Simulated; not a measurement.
# I2Li2O4H8, r2SCAN: a self-consistent calculation at fixed positions

Program: an electronic-structure code (development build), plane waves with its own PAW datasets. The cell is a known structure type with other elements put in, then strained and with its atoms displaced. It was generated, and needn't be a real material.

## Input

Lengths are in Å, energies in eV and positions fractional. Keys for the starting density, mixing and convergence are left out.

```yaml
crystal:
  lattice:
    - [5.50073, -0.032945, -0.112675]
    - [2.709939, 6.053667, 0.155938]
    - [0.781458, 3.033408, 6.042563]
  atoms:
    - { symbol: I, position: [0.25082, 0.124361, 0.232137] }
    - { symbol: I, position: [0.749776, 0.87687, 0.764449] }
    - { symbol: Li, position: [0.310689, 0.376559, 0.484455] }
    - { symbol: Li, position: [0.691435, 0.616238, 0.51981] }
    - { symbol: O, position: [0.987791, 0.713815, 0.297632] }
    - { symbol: O, position: [0.012912, 0.279408, 0.706965] }
    - { symbol: O, position: [0.611411, 0.483936, 0.289631] }
    - { symbol: O, position: [0.386934, 0.516185, 0.711498] }
    - { symbol: H, position: [0.979182, 0.858808, 0.316422] }
    - { symbol: H, position: [0.019952, 0.141213, 0.682868] }
    - { symbol: H, position: [0.802606, 0.375304, 0.302898] }
    - { symbol: H, position: [0.193299, 0.626278, 0.70192] }
    - { symbol: H, position: [0.581456, 0.62003, 0.141362] }
    - { symbol: H, position: [0.416044, 0.38187, 0.857389] }
    - { symbol: H, position: [0.962844, 0.783396, 0.128994] }
    - { symbol: H, position: [0.032393, 0.221477, 0.866741] }
kpoints:
  mp_grid: { grid: [4, 4, 3], shift: [0.5, 0.5, 0.5] }
magnetization:
  spin_polarized: false
scf:
  occupations: { method: gaussian, width: 0.122 }
  lower_state_search: "off"
hamiltonian:
  pseudopotentials: { kind: paw }
  xc: r2scan
basis:
  ecutwfc: 500
```

## Result

- Free energy: -17876.0160 eV per cell, -1117.2510 eV per atom (its zero depends on the PAW datasets)
- Energy extrapolated to zero smearing: -17876.0160 eV per cell
- Valence electrons: 72
- k-points at the start of the run: 24
- Spin: not polarised

Electrons near each atom are the smooth valence density's integral over a sphere (radii in Å: I 1.40, Li 1.40, O 0.95, H 0.66). The spheres may overlap, only waves up to 11 Å⁻¹ are summed, and the values aren't ionic charges.

| Atom | Electrons |
|---|---|
| I 1 | 15.17 |
| I 2 | 15.17 |
| Li 3 | 2.81 |
| Li 4 | 2.82 |
| O 5 | 5.96 |
| O 6 | 6.02 |
| O 7 | 6.02 |
| O 8 | 6.02 |
| H 9 | 0.94 |
| H 10 | 0.99 |
| H 11 | 1.00 |
| H 12 | 0.96 |
| H 13 | 1.09 |
| H 14 | 1.13 |
| H 15 | 0.94 |
| H 16 | 1.05 |

Long-wave Fourier components of the smooth valence density, as its integral over the cell times exp(-iG·r), in electrons:

| h k l | d, Å | Re | Im |
|---|---|---|---|
| 0 0 1 | 5.948 | -6.94 | 0.17 |
| 0 1 1 | 5.485 | -0.73 | -0.02 |
| 0 1 0 | 5.331 | 2.47 | -0.19 |
| 1 0 0 | 5.000 | 2.77 | -0.04 |
| 1 1 0 | 4.738 | -13.2 | 0.08 |
| 1 1 1 | 4.442 | -16.2 | -0.03 |
| 1 0 -1 | 4.077 | 16.3 | -0.43 |
| 1 0 1 | 3.619 | -14.8 | -0.15 |
| 0 1 2 | 3.374 | -13.5 | -0.38 |
| 0 1 -1 | 3.267 | 12.9 | -0.38 |
| 1 1 -1 | 3.245 | 9.99 | -0.41 |
| 1 2 1 | 3.238 | 0.45 | -0.15 |
| 1 -1 -1 | 3.231 | 30.2 | -0.09 |
| 1 -1 0 | 3.074 | 24.3 | 0.01 |

This state isn't known to be the ground state.
